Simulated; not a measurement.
# Er2Ge2Ti2, r2SCAN: a self-consistent calculation at fixed positions

Program: an electronic-structure code (development build), plane waves with its own PAW datasets. The cell matches entry 1526900 of the Crystallography Open Database, at 0.980 times its volume per atom.

## Input

Lengths are in Å, energies in eV and positions fractional. Keys for the starting density, mixing and convergence are left out.

```yaml
crystal:
  lattice:
    - [3.97376248, 0.0, 0.0]
    - [0.0, 3.97376248, 0.0]
    - [0.0, 0.0, 7.47079264]
  atoms:
    - { symbol: Er, position: [0.25, 0.25, 0.657] }
    - { symbol: Er, position: [0.75, 0.75, 0.343] }
    - { symbol: Ge, position: [0.25, 0.25, 0.254] }
    - { symbol: Ge, position: [0.75, 0.75, 0.746] }
    - { symbol: Ti, position: [0.75, 0.25, 0.0] }
    - { symbol: Ti, position: [0.25, 0.75, 0.0] }
kpoints:
  mp_grid: { grid: [5, 5, 3], shift: [0.5, 0.5, 0.5] }
magnetization:
  spin_polarized: true
scf:
  occupations: { method: fermi_dirac, width: 0.0207 }
hamiltonian:
  pseudopotentials: { kind: paw }
  xc: r2scan
basis:
  ecutwfc: 500
```

## Result

- Free energy: -37818.5048 eV per cell, -6303.0841 eV per atom (its zero depends on the PAW datasets)
- Energy extrapolated to zero smearing: -37818.5044 eV per cell
- Valence electrons: 96
- k-points at the start of the run: 38 (the crystal's symmetry wasn't imposed)
- Spin: collinear
- Total spin moment of the cell: about -4.9 μB

Electrons near each atom are the smooth valence density's integral over a sphere (radii in Å: Er 1.40, Ge 1.40, Ti 1.40). The spheres may overlap, only waves up to 11 Å⁻¹ are summed, and the values aren't ionic charges. The spin moments are the program's own, from other spheres that don't overlap.

| Atom | Electrons | Spin moment, μB |
|---|---|---|
| Er 1 | 19.87 | -3.11 |
| Er 2 | 19.87 | -3.11 |
| Ge 3 | 13.30 | 0.00 |
| Ge 4 | 13.30 | 0.00 |
| Ti 5 | 10.92 | 0.73 |
| Ti 6 | 10.92 | 0.73 |

Long-wave Fourier components of the smooth valence density, as its integral over the cell times exp(-iG·r), in electrons:

| h k l | d, Å | Re | Im |
|---|---|---|---|
| 0 0 1 | 7.471 | -1.07 | 0.00 |
| 0 0 2 | 3.735 | -17.6 | 0.00 |
| 0 1 1 | 3.508 | 5.18 | 0.00 |
| 0 1 -1 | 3.508 | -5.18 | 0.00 |
| 1 0 1 | 3.508 | 5.18 | 0.00 |
| 1 0 -1 | 3.508 | -5.18 | 0.00 |
| 1 1 0 | 2.810 | -32.5 | 0.00 |
| 1 -1 0 | 2.810 | 32.5 | 0.00 |
| 0 1 2 | 2.722 | -23.6 | 0.00 |
| 0 1 -2 | 2.722 | 23.6 | 0.00 |
| 1 0 2 | 2.722 | -23.6 | 0.00 |
| 1 0 -2 | 2.722 | 23.6 | 0.00 |
| 1 1 1 | 2.630 | 27.8 | 0.00 |
| 1 1 -1 | 2.630 | 27.8 | 0.00 |

This state isn't known to be the ground state. An open f shell has many self-consistent states, and a run often ends in a higher one.
